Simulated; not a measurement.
# Cr3Dy3Pt3, PBE: a self-consistent calculation at fixed positions

Program: an electronic-structure code (development build), plane waves with its own PAW datasets. The cell is disordered. It was generated, and needn't be a real material.

## Input

Lengths are in Å, energies in eV and positions fractional. Keys for the starting density, mixing and convergence are left out.

```yaml
crystal:
  lattice:
    - [5.587217, -0.854826, -1.176624]
    - [0.938988, 4.52142, 0.411958]
    - [-0.220032, 1.06805, 6.264886]
  atoms:
    - { symbol: Cr, position: [0.452717, 0.642988, 0.157711] }
    - { symbol: Cr, position: [0.042686, 0.439329, 0.972254] }
    - { symbol: Cr, position: [0.093932, 0.749171, 0.26617] }
    - { symbol: Dy, position: [0.569917, 0.461218, 0.699969] }
    - { symbol: Dy, position: [0.978843, 0.201388, 0.438898] }
    - { symbol: Dy, position: [0.464529, 0.070975, 0.381181] }
    - { symbol: Pt, position: [0.70905, 0.02998, 0.086956] }
    - { symbol: Pt, position: [0.817836, 0.918954, 0.782373] }
    - { symbol: Pt, position: [0.369441, 0.944518, 0.782268] }
kpoints:
  mp_grid: { grid: [3, 4, 3], shift: [0.0, 0.5, 0.0] }
magnetization:
  spin_polarized: false
scf:
  occupations: { method: fermi_dirac }
  lower_state_search: "off"
hamiltonian:
  pseudopotentials: { kind: paw }
  xc: pbe
basis:
  ecutwfc: 420
```

## Result

- Free energy: -79502.4030 eV per cell, -8833.6003 eV per atom (its zero depends on the PAW datasets)
- Energy extrapolated to zero smearing: -79501.4025 eV per cell
- Valence electrons: 156
- k-points at the start of the run: 18
- Spin: not polarised

Electrons near each atom are the smooth valence density's integral over a sphere (radii in Å: Cr 1.40, Dy 1.40, Pt 1.40). The spheres may overlap, only waves up to 11 Å⁻¹ are summed, and the values aren't ionic charges.

| Atom | Electrons |
|---|---|
| Cr 1 | 13.73 |
| Cr 2 | 13.29 |
| Cr 3 | 13.61 |
| Dy 4 | 18.37 |
| Dy 5 | 18.33 |
| Dy 6 | 18.51 |
| Pt 7 | 17.65 |
| Pt 8 | 17.52 |
| Pt 9 | 17.41 |

Long-wave Fourier components of the smooth valence density, as its integral over the cell times exp(-iG·r), in electrons:

| h k l | d, Å | Re | Im |
|---|---|---|---|
| 0 0 1 | 5.927 | 3.21 | 0.02 |
| 1 0 0 | 5.546 | -13.0 | 9.65 |
| 1 0 -1 | 4.757 | 13.7 | 16.3 |
| 0 1 0 | 4.472 | 25.5 | -0.42 |
| 0 1 1 | 4.128 | -7.20 | 15.3 |
| 1 1 0 | 3.671 | 3.40 | 2.67 |
| 1 0 1 | 3.586 | -9.71 | -2.65 |
| 1 -1 -1 | 3.476 | -18.0 | -1.56 |
| 1 -1 0 | 3.318 | -13.9 | 15.8 |
| 0 1 -1 | 3.190 | -7.75 | 20.3 |
| 1 1 1 | 3.168 | 1.51 | 15.0 |
| 1 1 -1 | 3.077 | -15.4 | 14.0 |
| 1 0 -2 | 2.977 | 10.5 | -13.6 |
| 0 0 2 | 2.964 | -19.2 | 9.10 |

This state isn't known to be the ground state.
